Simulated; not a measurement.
# B6Mo2Lu, PBE: a self-consistent calculation at fixed positions

Program: an electronic-structure code (development build), plane waves with its own PAW datasets. The cell is a known structure type with other elements put in, then strained and with its atoms displaced. It was generated, and needn't be a real material.

## Input

Lengths are in Å, energies in eV and positions fractional. Keys for the starting density, mixing and convergence are left out.

```yaml
crystal:
  lattice:
    - [-1.475511, 3.322373, 4.234574]
    - [3.186366, 0.017487, 0.075078]
    - [1.512009, 3.324978, -4.222845]
  atoms:
    - { symbol: B, position: [0.562614, 0.276868, 0.926841] }
    - { symbol: B, position: [0.057727, 0.338314, 0.464889] }
    - { symbol: B, position: [0.457133, 0.75551, 0.058619] }
    - { symbol: B, position: [0.945804, 0.650857, 0.538331] }
    - { symbol: Mo, position: [0.355247, 0.851754, 0.646531] }
    - { symbol: Mo, position: [0.640338, 0.122176, 0.343964] }
    - { symbol: Lu, position: [0.963251, 0.993928, 0.007635] }
    - { symbol: B, position: [0.654925, 0.485871, 0.611149] }
    - { symbol: B, position: [0.341633, 0.478873, 0.367433] }
kpoints:
  mp_grid: { grid: [4, 6, 4], shift: [0.0, 0.5, 0.0] }
magnetization:
  spin_polarized: false
scf:
  occupations: { method: fermi_dirac, width: 0.0159 }
  lower_state_search: "off"
hamiltonian:
  pseudopotentials: { kind: paw }
  xc: pbe
basis:
  ecutwfc: 420
```

## Result

- Free energy: -25581.3131 eV per cell, -2842.3681 eV per atom (its zero depends on the PAW datasets)
- Energy extrapolated to zero smearing: -25581.3107 eV per cell
- Valence electrons: 71
- k-points at the start of the run: 48
- Spin: not polarised

Electrons near each atom are the smooth valence density's integral over a sphere (radii in Å: B 1.15, Mo 1.40, Lu 1.40). The spheres may overlap, only waves up to 11 Å⁻¹ are summed, and the values aren't ionic charges.

| Atom | Electrons |
|---|---|
| B 1 | 3.32 |
| B 2 | 3.56 |
| B 3 | 3.30 |
| B 4 | 3.58 |
| Mo 5 | 13.51 |
| Mo 6 | 13.58 |
| Lu 7 | 22.93 |
| B 8 | 3.56 |
| B 9 | 3.44 |

Long-wave Fourier components of the smooth valence density, as its integral over the cell times exp(-iG·r), in electrons:

| h k l | d, Å | Re | Im |
|---|---|---|---|
| 1 0 0 | 5.250 | 4.26 | 4.97 |
| 0 0 1 | 5.234 | 4.76 | -1.41 |
| 1 0 -1 | 4.263 | 11.4 | 5.80 |
| 1 0 1 | 3.324 | 27.9 | 4.15 |
| 0 1 0 | 3.029 | 22.9 | 1.13 |
| 1 -1 -1 | 2.938 | 20.3 | 3.69 |
| 0 1 1 | 2.884 | 5.75 | -1.55 |
| 1 -1 0 | 2.859 | 1.59 | 4.05 |
| 2 0 0 | 2.625 | 13.8 | 6.69 |
| 0 0 2 | 2.617 | 15.1 | -1.65 |
| 2 0 -1 | 2.616 | 24.7 | 7.57 |
| 1 0 -2 | 2.610 | 25.9 | 4.91 |
| 1 1 0 | 2.438 | 16.5 | 4.15 |
| 0 1 -1 | 2.421 | 19.6 | 1.69 |

This state isn't known to be the ground state.
